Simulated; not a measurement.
# SnLi8F6, r2SCAN: a self-consistent calculation at fixed positions

Program: an electronic-structure code (development build), plane waves with its own PAW datasets. The cell is a known structure type with other elements put in, at an estimated volume. It was generated, and needn't be a real material.

## Input

Lengths are in Å, energies in eV and positions fractional. Keys for the starting density, mixing and convergence are left out.

```yaml
crystal:
  lattice:
    - [2.851094, 4.938236, 0.0]
    - [-2.851094, 4.938236, 0.0]
    - [0.0, -3.292157, 5.31084]
  atoms:
    - { symbol: Sn, position: [0.0, 0.0, 0.0] }
    - { symbol: Li, position: [0.44, 0.11, 0.33] }
    - { symbol: Li, position: [0.78, 0.44, 0.33] }
    - { symbol: Li, position: [0.11, 0.78, 0.33] }
    - { symbol: Li, position: [0.56, 0.89, 0.67] }
    - { symbol: Li, position: [0.22, 0.56, 0.67] }
    - { symbol: Li, position: [0.89, 0.22, 0.67] }
    - { symbol: Li, position: [0.33, 0.33, 0.99] }
    - { symbol: Li, position: [0.67, 0.67, 0.01] }
    - { symbol: F, position: [0.393, 0.773, 0.249] }
    - { symbol: F, position: [0.083, 0.393, 0.249] }
    - { symbol: F, position: [0.773, 0.083, 0.249] }
    - { symbol: F, position: [0.607, 0.227, 0.751] }
    - { symbol: F, position: [0.917, 0.607, 0.751] }
    - { symbol: F, position: [0.227, 0.917, 0.751] }
kpoints:
  mp_grid: { grid: [4, 4, 4], shift: [0.0, 0.0, 0.5] }
magnetization:
  spin_polarized: false
scf:
  occupations: { method: cold, width: 0.1833 }
  lower_state_search: "off"
hamiltonian:
  pseudopotentials: { kind: paw }
  xc: r2scan
basis:
  ecutwfc: 500
```

## Result

- Free energy: -12542.0874 eV per cell, -836.1392 eV per atom (its zero depends on the PAW datasets)
- Energy extrapolated to zero smearing: -12542.0856 eV per cell
- Valence electrons: 80
- k-points at the start of the run: 12
- Spin: not polarised

Electrons near each atom are the smooth valence density's integral over a sphere (radii in Å: Sn 1.40, Li 1.40, F 0.96). The spheres may overlap, only waves up to 11 Å⁻¹ are summed, and the values aren't ionic charges.

| Atom | Electrons |
|---|---|
| Sn 1 | 12.66 |
| Li 2 | 3.61 |
| Li 3 | 3.61 |
| Li 4 | 3.61 |
| Li 5 | 3.61 |
| Li 6 | 3.61 |
| Li 7 | 3.61 |
| Li 8 | 2.70 |
| Li 9 | 2.70 |
| F 10 | 6.78 |
| F 11 | 6.78 |
| F 12 | 6.78 |
| F 13 | 6.78 |
| F 14 | 6.78 |
| F 15 | 6.78 |

Long-wave Fourier components of the smooth valence density, as its integral over the cell times exp(-iG·r), in electrons:

| h k l | d, Å | Re | Im |
|---|---|---|---|
| 0 0 1 | 5.311 | 9.45 | 0.00 |
| 0 1 0 | 4.717 | 11.7 | 0.00 |
| 1 0 0 | 4.717 | 11.7 | 0.00 |
| 1 1 -1 | 4.717 | 11.7 | 0.00 |
| 0 1 -1 | 4.197 | 9.71 | 0.00 |
| 1 0 -1 | 4.197 | 9.71 | 0.00 |
| 1 1 0 | 4.197 | 9.71 | 0.00 |
| 0 1 1 | 3.100 | 5.37 | 0.00 |
| 1 0 1 | 3.100 | 5.37 | 0.00 |
| 1 1 -2 | 3.100 | 5.37 | 0.00 |
| 1 -1 0 | 2.851 | -9.64 | 0.00 |
| 1 2 -1 | 2.851 | -9.64 | 0.00 |
| 2 1 -1 | 2.851 | -9.64 | 0.00 |
| 0 1 -2 | 2.678 | 2.93 | 0.00 |

This state isn't known to be the ground state.
